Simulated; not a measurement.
# Ag2Be4, HSE06: a self-consistent calculation at fixed positions

Program: an electronic-structure code (development build), plane waves with its own PAW datasets. The cell is strained, with displaced atoms. It was generated, and needn't be a real material.

## Input

Lengths are in Å, energies in eV and positions fractional. Keys for the starting density, mixing and convergence are left out.

```yaml
crystal:
  lattice:
    - [0.066701, 3.205575, 3.105817]
    - [3.129781, -0.050805, 3.223323]
    - [3.081485, 3.274785, -0.002509]
  atoms:
    - { symbol: Ag, position: [0.988679, 0.010921, 0.020491] }
    - { symbol: Ag, position: [0.269133, 0.253138, 0.232276] }
    - { symbol: Be, position: [0.626571, 0.632552, 0.606834] }
    - { symbol: Be, position: [0.10041, 0.635633, 0.626367] }
    - { symbol: Be, position: [0.617486, 0.620491, 0.150756] }
    - { symbol: Be, position: [0.617045, 0.126808, 0.631454] }
kpoints:
  mp_grid: { grid: [3, 3, 3], shift: [0, 0, 0] }
magnetization:
  spin_polarized: false
scf:
  occupations: { method: fermi_dirac, width: 0.0166 }
hamiltonian:
  pseudopotentials: { kind: paw }
  xc: hse06
basis:
  ecutwfc: 420
```

## Result

The hybrid ran on the mesh above. Its free energy and density were then corrected to a 5×5×5 mesh, by adding the change that a PBE run showed between the two meshes.

- Free energy: -15558.5367 eV per cell, -2593.0894 eV per atom (its zero depends on the PAW datasets)
- Valence electrons: 46
- k-points at the start of the run: 14
- Spin: not polarised

Electrons near each atom are the smooth valence density's integral over a sphere (radii in Å: Ag 1.40, Be 1.31). The spheres may overlap, only waves up to 11 Å⁻¹ are summed, and the values aren't ionic charges.

| Atom | Electrons |
|---|---|
| Ag 1 | 18.42 |
| Ag 2 | 18.42 |
| Be 3 | 2.16 |
| Be 4 | 2.17 |
| Be 5 | 2.19 |
| Be 6 | 2.17 |

Long-wave Fourier components of the smooth valence density, as its integral over the cell times exp(-iG·r), in electrons:

| h k l | d, Å | Re | Im |
|---|---|---|---|
| 0 1 0 | 3.737 | 12.8 | -14.0 |
| 1 1 1 | 3.663 | 13.2 | 11.2 |
| 0 0 1 | 3.658 | 14.3 | -14.9 |
| 1 0 0 | 3.557 | 11.1 | -11.7 |
| 1 0 1 | 3.264 | 0.05 | -0.65 |
| 1 1 0 | 3.163 | 0.05 | 1.87 |
| 0 1 1 | 3.071 | -0.07 | -3.71 |
| 0 1 -1 | 2.315 | 19.9 | -0.82 |
| 1 2 1 | 2.245 | 19.2 | -2.35 |
| 1 1 2 | 2.244 | 19.0 | -1.60 |
| 2 1 1 | 2.230 | 19.1 | -2.00 |
| 1 -1 0 | 2.229 | 19.1 | 0.34 |
| 1 0 -1 | 2.163 | 18.1 | -0.36 |
| 1 -1 1 | 1.975 | 8.25 | -8.08 |

This state isn't known to be the ground state.
